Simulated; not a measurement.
# Os2PtRh4Al6, a composed functional: a self-consistent calculation at fixed positions

Program: an electronic-structure code (development build), plane waves with its own PAW datasets. The cell is a crystal's, with a point defect. It was generated, and needn't be a real material.

## Input

Lengths are in Å, energies in eV and positions fractional. Keys for the starting density, mixing and convergence are left out.

```yaml
crystal:
  lattice:
    - [1.887352, 3.33867, 0.033822]
    - [-1.828894, 3.304919, 0.043239]
    - [-0.057789, -2.033569, 15.564297]
  atoms:
    - { symbol: Os, position: [0.981652, 0.015381, 0.008936] }
    - { symbol: Os, position: [0.396078, 0.447995, 0.288387] }
    - { symbol: Pt, position: [0.552515, 0.60978, 0.70193] }
    - { symbol: Rh, position: [0.155824, 0.145361, 0.407081] }
    - { symbol: Rh, position: [0.854923, 0.887966, 0.59688] }
    - { symbol: Rh, position: [0.761186, 0.70859, 0.190437] }
    - { symbol: Rh, position: [0.346058, 0.224277, 0.815706] }
    - { symbol: Al, position: [0.852598, 0.788623, 0.442329] }
    - { symbol: Al, position: [0.185991, 0.141203, 0.555968] }
    - { symbol: Al, position: [0.695906, 0.674764, 0.050292] }
    - { symbol: Al, position: [0.313198, 0.316541, 0.948427] }
    - { symbol: Al, position: [0.041224, 0.05861, 0.143075] }
    - { symbol: Al, position: [0.942013, 0.90767, 0.855986] }
kpoints:
  mp_grid: { grid: [6, 6, 2], shift: [0.5, 0.0, 0.0] }
magnetization:
  spin_polarized: false
scf:
  occupations: { method: fermi_dirac }
  lower_state_search: "off"
hamiltonian:
  pseudopotentials: { kind: paw }
  xc: { exchange: r2scan, correlation: pbe }
basis:
  ecutwfc: 500
```

## Result

- Free energy: -64218.9200 eV per cell, -4939.9169 eV per atom (its zero depends on the PAW datasets)
- Energy extrapolated to zero smearing: -64218.7639 eV per cell
- Valence electrons: 136
- k-points at the start of the run: 36
- Spin: not polarised

Electrons near each atom are the smooth valence density's integral over a sphere (radii in Å: Os 1.40, Pt 1.40, Rh 1.40, Al 1.40). The spheres may overlap, only waves up to 11 Å⁻¹ are summed, and the values aren't ionic charges.

| Atom | Electrons |
|---|---|
| Os 1 | 16.07 |
| Os 2 | 14.55 |
| Pt 3 | 16.93 |
| Rh 4 | 16.79 |
| Rh 5 | 16.73 |
| Rh 6 | 16.93 |
| Rh 7 | 16.96 |
| Al 8 | 3.07 |
| Al 9 | 3.08 |
| Al 10 | 3.76 |
| Al 11 | 3.61 |
| Al 12 | 3.55 |
| Al 13 | 3.46 |

Long-wave Fourier components of the smooth valence density, as its integral over the cell times exp(-iG·r), in electrons:

| h k l | d, Å | Re | Im |
|---|---|---|---|
| 0 0 1 | 15.587 | -4.58 | 0.90 |
| 0 0 2 | 7.793 | -16.3 | -3.68 |
| 0 0 3 | 5.196 | 10.2 | -0.46 |
| 0 0 4 | 3.897 | 2.38 | 1.44 |
| 1 1 -1 | 3.307 | 4.89 | -0.31 |
| 1 1 0 | 3.298 | -5.02 | 1.86 |
| 1 0 0 | 3.261 | 0.32 | 0.56 |
| 1 0 -1 | 3.233 | 1.22 | 12.4 |
| 0 1 0 | 3.214 | 7.41 | 1.60 |
| 0 1 -1 | 3.181 | -0.54 | -6.88 |
| 1 1 -2 | 3.175 | 8.08 | 4.18 |
| 1 0 1 | 3.153 | 1.26 | -7.30 |
| 1 1 1 | 3.152 | -0.11 | 4.78 |
| 0 0 5 | 3.117 | 31.1 | -8.82 |

This state isn't known to be the ground state.
